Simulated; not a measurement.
# DyGe6Cd6, PBE: a self-consistent calculation at fixed positions

Program: an electronic-structure code (development build), plane waves with its own PAW datasets. The cell is a known structure type with other elements put in, at an estimated volume. It was generated, and needn't be a real material.

## Input

Lengths are in Å, energies in eV and positions fractional. Keys for the starting density, mixing and convergence are left out.

```yaml
crystal:
  lattice:
    - [2.865272, 4.962793, 0.0]
    - [-2.865272, 4.962793, 0.0]
    - [0.0, 0.0, 8.953535]
  atoms:
    - { symbol: Dy, position: [0.0, 0.0, 0.0] }
    - { symbol: Ge, position: [0.3333, 0.3334, 0.5] }
    - { symbol: Ge, position: [0.6666, 0.6667, 0.5] }
    - { symbol: Ge, position: [0.3333, 0.3334, 0.0] }
    - { symbol: Ge, position: [0.6666, 0.6667, 0.0] }
    - { symbol: Ge, position: [0.0, 0.0, 0.3454] }
    - { symbol: Ge, position: [0.0, 0.0, 0.6546] }
    - { symbol: Cd, position: [0.5, 0.5, 0.2501] }
    - { symbol: Cd, position: [0.5, 0.0, 0.2501] }
    - { symbol: Cd, position: [0.0, 0.5, 0.2501] }
    - { symbol: Cd, position: [0.0, 0.5, 0.7499] }
    - { symbol: Cd, position: [0.5, 0.0, 0.7499] }
    - { symbol: Cd, position: [0.5, 0.5, 0.7499] }
kpoints:
  mp_grid: { grid: [4, 4, 2], shift: [0.0, 0.0, 0.0] }
magnetization:
  spin_polarized: false
scf:
  occupations: { method: fermi_dirac }
  lower_state_search: "off"
hamiltonian:
  pseudopotentials: { kind: paw }
  xc: pbe
basis:
  ecutwfc: 420
```

## Result

- Free energy: -85895.7969 eV per cell, -6607.3690 eV per atom (its zero depends on the PAW datasets)
- Energy extrapolated to zero smearing: -85895.3616 eV per cell
- Valence electrons: 224
- k-points at the start of the run: 14
- Spin: not polarised

Electrons near each atom are the smooth valence density's integral over a sphere (radii in Å: Dy 1.40, Ge 1.40, Cd 1.40). The spheres may overlap, only waves up to 11 Å⁻¹ are summed, and the values aren't ionic charges.

| Atom | Electrons |
|---|---|
| Dy 1 | 17.89 |
| Ge 2 | 12.84 |
| Ge 3 | 12.84 |
| Ge 4 | 12.92 |
| Ge 5 | 12.92 |
| Ge 6 | 12.73 |
| Ge 7 | 12.73 |
| Cd 8 | 18.92 |
| Cd 9 | 18.91 |
| Cd 10 | 18.91 |
| Cd 11 | 18.91 |
| Cd 12 | 18.91 |
| Cd 13 | 18.92 |

Long-wave Fourier components of the smooth valence density, as its integral over the cell times exp(-iG·r), in electrons:

| h k l | d, Å | Re | Im |
|---|---|---|---|
| 0 0 1 | 8.954 | 3.68 | 0.00 |
| 0 1 0 | 4.963 | -17.6 | 0.01 |
| 1 0 0 | 4.963 | -17.6 | -0.01 |
| 1 1 0 | 4.963 | -17.6 | 0.00 |
| 0 0 2 | 4.477 | -44.9 | 0.00 |
| 0 1 1 | 4.341 | 2.66 | 0.00 |
| 0 1 -1 | 4.341 | 2.66 | 0.00 |
| 1 0 1 | 4.341 | 2.66 | 0.00 |
| 1 0 -1 | 4.341 | 2.66 | 0.00 |
| 1 1 1 | 4.341 | 2.66 | 0.00 |
| 1 1 -1 | 4.341 | 2.66 | 0.00 |
| 0 1 2 | 3.324 | 14.3 | 0.01 |
| 0 1 -2 | 3.324 | 14.3 | 0.01 |
| 1 0 2 | 3.324 | 14.3 | -0.01 |

This state isn't known to be the ground state.
